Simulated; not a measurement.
# Cu2S2Fe2O2, a composed functional: a self-consistent calculation at fixed positions

Program: an electronic-structure code (development build), plane waves with its own PAW datasets. The cell matches entry 7129253 of the Crystallography Open Database, at 1.048 times its volume per atom.

## Input

Lengths are in Å, energies in eV and positions fractional. Keys for the starting density, mixing and convergence are left out.

```yaml
crystal:
  lattice:
    - [3.882639, 0.0, 0.0]
    - [0.0, 3.882639, 0.0]
    - [0.0, 0.0, 8.782389]
  atoms:
    - { symbol: Cu, position: [0.75, 0.25, 0.5] }
    - { symbol: Cu, position: [0.25, 0.75, 0.5] }
    - { symbol: S, position: [0.25, 0.25, 0.3442] }
    - { symbol: S, position: [0.75, 0.75, 0.6558] }
    - { symbol: Fe, position: [0.25, 0.75, 0.0] }
    - { symbol: Fe, position: [0.75, 0.25, 0.0] }
    - { symbol: O, position: [0.25, 0.25, 0.9256] }
    - { symbol: O, position: [0.75, 0.75, 0.0744] }
kpoints:
  mp_grid: { grid: [5, 5, 2], shift: [0.0, 0.0, 0.0] }
magnetization:
  spin_polarized: false
scf:
  occupations: { method: tetrahedron }
  lower_state_search: "off"
hamiltonian:
  pseudopotentials: { kind: paw }
  xc: { exchange: r2scan, correlation: pbesol }
basis:
  ecutwfc: 500
```

## Result

- Free energy: -25203.2050 eV per cell, -3150.4006 eV per atom (its zero depends on the PAW datasets)
- Valence electrons: 94
- k-points at the start of the run: 12
- Spin: not polarised

Electrons near each atom are the smooth valence density's integral over a sphere (radii in Å: Cu 1.40, S 1.32, Fe 1.40, O 0.95). The spheres may overlap, only waves up to 11 Å⁻¹ are summed, and the values aren't ionic charges.

| Atom | Electrons |
|---|---|
| Cu 1 | 18.59 |
| Cu 2 | 18.59 |
| S 3 | 5.32 |
| S 4 | 5.32 |
| Fe 5 | 15.54 |
| Fe 6 | 15.54 |
| O 7 | 5.62 |
| O 8 | 5.62 |

Long-wave Fourier components of the smooth valence density, as its integral over the cell times exp(-iG·r), in electrons:

| h k l | d, Å | Re | Im |
|---|---|---|---|
| 0 0 1 | 8.782 | -1.93 | 0.00 |
| 0 0 2 | 4.391 | 62.6 | 0.00 |
| 0 1 1 | 3.551 | -1.06 | 0.00 |
| 0 1 -1 | 3.551 | 1.06 | 0.00 |
| 1 0 1 | 3.551 | -1.06 | 0.00 |
| 1 0 -1 | 3.551 | 1.06 | 0.00 |
| 0 0 3 | 2.928 | -0.14 | 0.00 |
| 0 1 2 | 2.909 | 11.6 | 0.00 |
| 0 1 -2 | 2.909 | -11.6 | 0.00 |
| 1 0 2 | 2.909 | 11.6 | 0.00 |
| 1 0 -2 | 2.909 | -11.6 | 0.00 |
| 1 1 0 | 2.745 | 36.7 | 0.00 |
| 1 -1 0 | 2.745 | -36.7 | 0.00 |
| 1 1 1 | 2.620 | -11.2 | 0.00 |

This state isn't known to be the ground state.
